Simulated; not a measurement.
# Pr2H4, PBE: a self-consistent calculation at fixed positions

Program: an electronic-structure code (development build), plane waves with its own PAW datasets. The cell is strained, with displaced atoms. It was generated, and needn't be a real material.

## Input

Lengths are in Å, energies in eV and positions fractional. Keys for the starting density, mixing and convergence are left out.

```yaml
crystal:
  lattice:
    - [-2.884413, -0.032734, 2.837284]
    - [2.828461, -0.034127, 2.781332]
    - [-0.001393, 5.741522, -0.066861]
  atoms:
    - { symbol: Pr, position: [0.026748, 0.989169, 0.020932] }
    - { symbol: Pr, position: [0.562035, 0.521504, 0.447726] }
    - { symbol: H, position: [0.992089, 0.484674, 0.25391] }
    - { symbol: H, position: [0.520402, 0.001212, 0.776381] }
    - { symbol: H, position: [0.001243, 0.502577, 0.780575] }
    - { symbol: H, position: [0.458138, 0.033931, 0.194812] }
kpoints:
  mp_grid: { grid: [5, 5, 3], shift: [0.0, 0.5, 0.5] }
magnetization:
  spin_polarized: false
scf:
  occupations: { method: fermi_dirac }
  lower_state_search: "off"
hamiltonian:
  pseudopotentials: { kind: paw }
  xc: pbe
basis:
  ecutwfc: 420
```

## Result

- Free energy: -13933.7419 eV per cell, -2322.2903 eV per atom (its zero depends on the PAW datasets)
- Energy extrapolated to zero smearing: -13933.2667 eV per cell
- Valence electrons: 30
- k-points at the start of the run: 38
- Spin: not polarised

Electrons near each atom are the smooth valence density's integral over a sphere (radii in Å: Pr 1.40, H 0.66). The spheres may overlap, only waves up to 11 Å⁻¹ are summed, and the values aren't ionic charges.

| Atom | Electrons |
|---|---|
| Pr 1 | 10.39 |
| Pr 2 | 10.35 |
| H 3 | 0.69 |
| H 4 | 0.62 |
| H 5 | 0.63 |
| H 6 | 0.70 |

Long-wave Fourier components of the smooth valence density, as the integral over the cell of the density times exp(-iG·r), in electrons:

| h k l | d, Å | Re | Im |
|---|---|---|---|
| 0 0 1 | 5.740 | 1.12 | -4.48 |
| 1 0 0 | 4.045 | 0.54 | 1.59 |
| 0 1 0 | 3.966 | 0.06 | 1.29 |
| 1 0 -1 | 3.332 | 11.1 | -4.37 |
| 0 1 -1 | 3.289 | 12.2 | -1.67 |
| 1 0 1 | 3.281 | 11.7 | -2.34 |
| 0 1 1 | 3.237 | 12.2 | 0.79 |
| 0 0 2 | 2.870 | 6.56 | 1.98 |
| 1 -1 0 | 2.856 | 7.33 | -2.81 |
| 1 1 0 | 2.808 | 6.64 | -3.15 |
| 1 -1 1 | 2.558 | -1.09 | -2.06 |
| 1 -1 -1 | 2.556 | 0.61 | 1.93 |
| 1 1 -1 | 2.546 | 1.26 | 3.44 |
| 1 1 1 | 2.499 | -0.74 | -0.12 |

This state isn't known to be the ground state. Spin polarisation was switched off, and a magnetic state may lie much lower.
